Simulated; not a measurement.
# Pt6P3MgAs, r2SCAN: a self-consistent calculation at fixed positions

Program: an electronic-structure code (development build), plane waves with its own PAW datasets. The cell is a crystal's, with a point defect. It was generated, and needn't be a real material.

## Input

Lengths are in Å, energies in eV and positions fractional. Keys for the starting density, mixing and convergence are left out.

```yaml
crystal:
  lattice:
    - [3.632887, 6.300379, 0.013015]
    - [-3.627736, 6.297406, 0.006744]
    - [0.00314, 0.005711, 3.6384]
  atoms:
    - { symbol: Pt, position: [0.187178, 0.609302, 0.546] }
    - { symbol: Pt, position: [0.604926, 0.198631, 0.469308] }
    - { symbol: Pt, position: [0.199149, 0.198933, 0.496846] }
    - { symbol: Pt, position: [0.563421, 0.936338, 0.041344] }
    - { symbol: Pt, position: [0.949539, 0.530718, 0.032341] }
    - { symbol: Pt, position: [0.515597, 0.559245, 0.993448] }
    - { symbol: P, position: [0.345677, 0.317693, 0.996538] }
    - { symbol: Mg, position: [0.993127, 0.012471, 0.963398] }
    - { symbol: P, position: [0.807194, 0.365273, 0.469566] }
    - { symbol: As, position: [0.374689, 0.826209, 0.546313] }
    - { symbol: P, position: [0.850857, 0.807741, 0.509033] }
kpoints:
  mp_grid: { grid: [3, 3, 5], shift: [0.5, 0.0, 0.5] }
magnetization:
  spin_polarized: true
scf:
  occupations: { method: fermi_dirac, width: 0.0312 }
hamiltonian:
  pseudopotentials: { kind: paw }
  xc: r2scan
total_charge: -1
basis:
  ecutwfc: 500
```

## Result

- Free energy: -84272.3794 eV per cell, -7661.1254 eV per atom (its zero depends on the PAW datasets)
- Energy extrapolated to zero smearing: -84272.3722 eV per cell
- Valence electrons: 149
- k-points at the start of the run: 23
- Spin: collinear, with every site's spin moment under 0.01 μB

Electrons near each atom are the smooth valence density's integral over a sphere (radii in Å: Pt 1.40, P 1.39, Mg 1.40, As 1.40). The spheres may overlap, only waves up to 11 Å⁻¹ are summed, and the values aren't ionic charges.

| Atom | Electrons |
|---|---|
| Pt 1 | 17.52 |
| Pt 2 | 17.45 |
| Pt 3 | 17.41 |
| Pt 4 | 17.33 |
| Pt 5 | 17.28 |
| Pt 6 | 17.29 |
| P 7 | 5.37 |
| Mg 8 | 8.90 |
| P 9 | 4.95 |
| As 10 | 14.71 |
| P 11 | 5.35 |

Long-wave Fourier components of the smooth valence density, as its integral over the cell times exp(-iG·r), in electrons:

| h k l | d, Å | Re | Im |
|---|---|---|---|
| 1 1 0 | 6.299 | -9.74 | 1.54 |
| 1 0 0 | 6.293 | -15.9 | -12.8 |
| 0 1 0 | 6.288 | -5.73 | 3.37 |
| 0 0 1 | 3.638 | -5.72 | 0.35 |
| 2 1 0 | 3.636 | -18.8 | 3.72 |
| 1 2 0 | 3.634 | 0.47 | 1.25 |
| 1 -1 0 | 3.630 | -17.4 | 7.52 |
| 1 1 1 | 3.155 | -5.38 | -1.44 |
| 1 0 1 | 3.154 | 9.41 | 27.7 |
| 2 2 0 | 3.149 | 9.85 | 6.43 |
| 0 1 1 | 3.149 | -13.8 | 12.6 |
| 0 1 -1 | 3.149 | -2.23 | 14.4 |
| 2 0 0 | 3.146 | 18.3 | -13.7 |
| 1 1 -1 | 3.146 | -7.73 | -18.1 |

This state isn't known to be the ground state.
